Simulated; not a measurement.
# Ni4Si2O7, PBEsol: a self-consistent calculation at fixed positions

Program: an electronic-structure code (development build), plane waves with its own PAW datasets. The cell is a crystal's, with a point defect. It was generated, and needn't be a real material.

## Input

Lengths are in Å, energies in eV and positions fractional. Keys for the starting density, mixing and convergence are left out.

```yaml
crystal:
  lattice:
    - [0.126892, 3.769015, 4.040732]
    - [4.119564, -0.034598, 4.202222]
    - [4.062534, 3.873475, 0.022432]
  atoms:
    - { symbol: Ni, position: [0.61881, 0.624865, 0.611537] }
    - { symbol: Ni, position: [0.121662, 0.61032, 0.638913] }
    - { symbol: Ni, position: [0.624721, 0.627016, 0.11286] }
    - { symbol: Ni, position: [0.626184, 0.141203, 0.627267] }
    - { symbol: Si, position: [0.012564, 0.007906, 0.991519] }
    - { symbol: Si, position: [0.269133, 0.239586, 0.246039] }
    - { symbol: O, position: [0.3911, 0.367769, 0.361526] }
    - { symbol: O, position: [0.351899, 0.902943, 0.866763] }
    - { symbol: O, position: [0.375645, 0.343065, 0.896126] }
    - { symbol: O, position: [0.89715, 0.350222, 0.875742] }
    - { symbol: O, position: [0.879264, 0.889287, 0.869594] }
    - { symbol: O, position: [0.373184, 0.914432, 0.353708] }
    - { symbol: O, position: [0.906528, 0.869092, 0.356353] }
kpoints:
  mp_grid: { grid: [4, 4, 4], shift: [0.0, 0.0, 0.0] }
magnetization:
  spin_polarized: false
scf:
  occupations: { method: tetrahedron }
  lower_state_search: "off"
hamiltonian:
  pseudopotentials: { kind: paw }
  xc: pbesol
basis:
  ecutwfc: 420
```

## Result

- Free energy: -28384.8281 eV per cell, -2183.4483 eV per atom (its zero depends on the PAW datasets)
- Valence electrons: 122
- k-points at the start of the run: 36
- Spin: not polarised

Electrons near each atom are the smooth valence density's integral over a sphere (radii in Å: Ni 1.38, Si 1.40, O 0.95). The spheres may overlap, only waves up to 11 Å⁻¹ are summed, and the values aren't ionic charges.

| Atom | Electrons |
|---|---|
| Ni 1 | 17.63 |
| Ni 2 | 18.03 |
| Ni 3 | 17.69 |
| Ni 4 | 18.13 |
| Si 5 | 7.21 |
| Si 6 | 6.26 |
| O 7 | 5.76 |
| O 8 | 5.92 |
| O 9 | 5.84 |
| O 10 | 5.83 |
| O 11 | 5.75 |
| O 12 | 5.86 |
| O 13 | 5.76 |

Long-wave Fourier components of the smooth valence density, as its integral over the cell times exp(-iG·r), in electrons:

| h k l | d, Å | Re | Im |
|---|---|---|---|
| 0 1 0 | 4.695 | -15.0 | 18.4 |
| 1 1 1 | 4.643 | -17.4 | -21.7 |
| 0 0 1 | 4.618 | -13.7 | 23.4 |
| 1 0 0 | 4.455 | -22.5 | 14.4 |
| 1 1 0 | 4.105 | -0.17 | 4.54 |
| 0 1 1 | 4.024 | 3.78 | -5.20 |
| 1 0 1 | 3.836 | 1.34 | 5.08 |
| 1 2 1 | 2.942 | -2.01 | 5.18 |
| 0 1 -1 | 2.854 | -2.34 | 1.72 |
| 1 0 -1 | 2.810 | 5.83 | -3.04 |
| 1 1 2 | 2.803 | -2.29 | -7.03 |
| 2 1 1 | 2.754 | 5.46 | -5.49 |
| 1 -1 0 | 2.751 | 5.78 | -3.29 |
| 1 2 0 | 2.508 | 23.2 | 11.7 |

This state isn't known to be the ground state.
